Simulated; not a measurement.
# ErSnPd2, BLYP: a self-consistent calculation at fixed positions

Program: an electronic-structure code (development build), plane waves with its own PAW datasets. The cell is strained, with displaced atoms. It was generated, and needn't be a real material.

## Input

Lengths are in Å, energies in eV and positions fractional. Keys for the starting density, mixing and convergence are left out.

```yaml
crystal:
  lattice:
    - [0.00669, 3.197519, 3.500553]
    - [3.277461, 0.072998, 3.434245]
    - [3.465442, 3.319192, -0.114983]
  atoms:
    - { symbol: Er, position: [0.983753, 0.010172, 0.014553], spin: 3.0 }
    - { symbol: Sn, position: [0.478724, 0.506801, 0.50962] }
    - { symbol: Pd, position: [0.258798, 0.250755, 0.223032], spin: 1.0 }
    - { symbol: Pd, position: [0.75018, 0.770081, 0.745422], spin: 1.0 }
kpoints:
  mp_grid: { grid: [5, 5, 5], shift: [0.0, 0.5, 0.5] }
magnetization:
  spin_polarized: true
scf:
  occupations: { method: fermi_dirac, width: 0.0378 }
hamiltonian:
  pseudopotentials: { kind: paw }
  xc: blyp
basis:
  ecutwfc: 420
```

## Result

- Free energy: -32128.3464 eV per cell, -8032.0866 eV per atom (its zero depends on the PAW datasets)
- Energy extrapolated to zero smearing: -32128.3266 eV per cell
- Valence electrons: 72
- k-points at the start of the run: 63
- Spin: collinear
- Total spin moment of the cell: about 2.7 μB

Electrons near each atom are the smooth valence density's integral over a sphere (radii in Å: Er 1.40, Sn 1.40, Pd 1.40). The spheres may overlap, only waves up to 11 Å⁻¹ are summed, and the values aren't ionic charges. The spin moments are the program's own, from other spheres that don't overlap.

| Atom | Electrons | Spin moment, μB |
|---|---|---|
| Er 1 | 20.07 | 2.62 |
| Sn 2 | 12.36 | 0.00 |
| Pd 3 | 17.38 | 0.01 |
| Pd 4 | 17.37 | 0.01 |

Long-wave Fourier components of the smooth valence density, as the integral over the cell of the density times exp(-iG·r), in electrons:

| h k l | d, Å | Re | Im |
|---|---|---|---|
| 0 0 1 | 4.048 | 8.83 | -0.76 |
| 1 1 1 | 3.878 | 3.93 | -1.21 |
| 1 0 0 | 3.849 | 6.06 | 0.42 |
| 0 1 0 | 3.758 | 8.39 | -0.74 |
| 1 1 0 | 3.521 | -0.90 | 3.91 |
| 0 1 1 | 3.360 | -0.94 | -4.19 |
| 1 0 1 | 3.217 | -0.85 | -0.95 |
| 1 0 -1 | 2.497 | 38.5 | 1.23 |
| 1 1 2 | 2.395 | 37.0 | -0.01 |
| 0 1 -1 | 2.390 | 37.2 | -2.64 |
| 1 2 1 | 2.370 | 36.7 | -2.59 |
| 2 1 1 | 2.361 | 36.8 | 1.20 |
| 1 -1 0 | 2.259 | 34.8 | 3.62 |
| 1 1 -1 | 2.147 | 4.70 | 0.67 |

This state isn't known to be the ground state. An open f shell has many self-consistent states, and a run often ends in a higher one.
